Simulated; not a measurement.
# PtSb2, LDA with spin-orbit coupling: a self-consistent calculation at fixed positions

Program: an electronic-structure code (development build), plane waves with its own PAW datasets. The cell is a known structure type with other elements put in, at an estimated volume. It was generated, and needn't be a real material.

## Input

Lengths are in Å, energies in eV and positions fractional. Keys for the starting density, mixing and convergence are left out.

```yaml
crystal:
  lattice:
    - [0.0, 3.225201, 3.225201]
    - [3.225201, 0.0, 3.225201]
    - [3.225201, 3.225201, 0.0]
  atoms:
    - { symbol: Pt, position: [0.0, 0.0, 0.0] }
    - { symbol: Sb, position: [0.25, 0.25, 0.25] }
    - { symbol: Sb, position: [0.75, 0.75, 0.75] }
kpoints:
  mp_grid: { grid: [5, 5, 5], shift: [0.0, 0.0, 0.0] }
magnetization:
  noncollinear: true
  spin_orbit: true
scf:
  occupations: { method: fermi_dirac }
hamiltonian:
  pseudopotentials: { kind: paw_fr }
  xc: lda
basis:
  ecutwfc: 420
```

## Result

- Free energy: -24955.3082 eV per cell, -8318.4361 eV per atom (its zero depends on the PAW datasets)
- Energy extrapolated to zero smearing: -24955.2942 eV per cell
- Valence electrons: 48
- k-points at the start of the run: 10
- Spin: spinor wavefunctions, with every site's spin moment under 0.01 μB

Electrons near each atom are the smooth valence density's integral over a sphere (radii in Å: Pt 1.40, Sb 1.40). The spheres may overlap, only waves up to 11 Å⁻¹ are summed, and the values aren't ionic charges.

| Atom | Electrons |
|---|---|
| Pt 1 | 17.13 |
| Sb 2 | 13.17 |
| Sb 3 | 13.17 |

Long-wave Fourier components of the smooth valence density, as its integral over the cell times exp(-iG·r), in electrons:

| h k l | d, Å | Re | Im |
|---|---|---|---|
| 0 0 1 | 3.724 | 12.9 | 0.00 |
| 0 1 0 | 3.724 | 12.9 | 0.00 |
| 1 0 0 | 3.724 | 12.9 | 0.00 |
| 1 1 1 | 3.724 | 12.9 | 0.00 |
| 0 1 1 | 3.225 | -7.20 | 0.00 |
| 1 0 1 | 3.225 | -7.20 | 0.00 |
| 1 1 0 | 3.225 | -7.20 | 0.00 |
| 0 1 -1 | 2.281 | 21.4 | 0.00 |
| 1 0 -1 | 2.281 | 21.4 | 0.00 |
| 1 1 2 | 2.281 | 21.4 | 0.00 |
| 1 -1 0 | 2.281 | 21.4 | 0.00 |
| 1 2 1 | 2.281 | 21.4 | 0.00 |
| 2 1 1 | 2.281 | 21.4 | 0.00 |
| 0 1 2 | 1.945 | 5.93 | 0.00 |

This state isn't known to be the ground state.
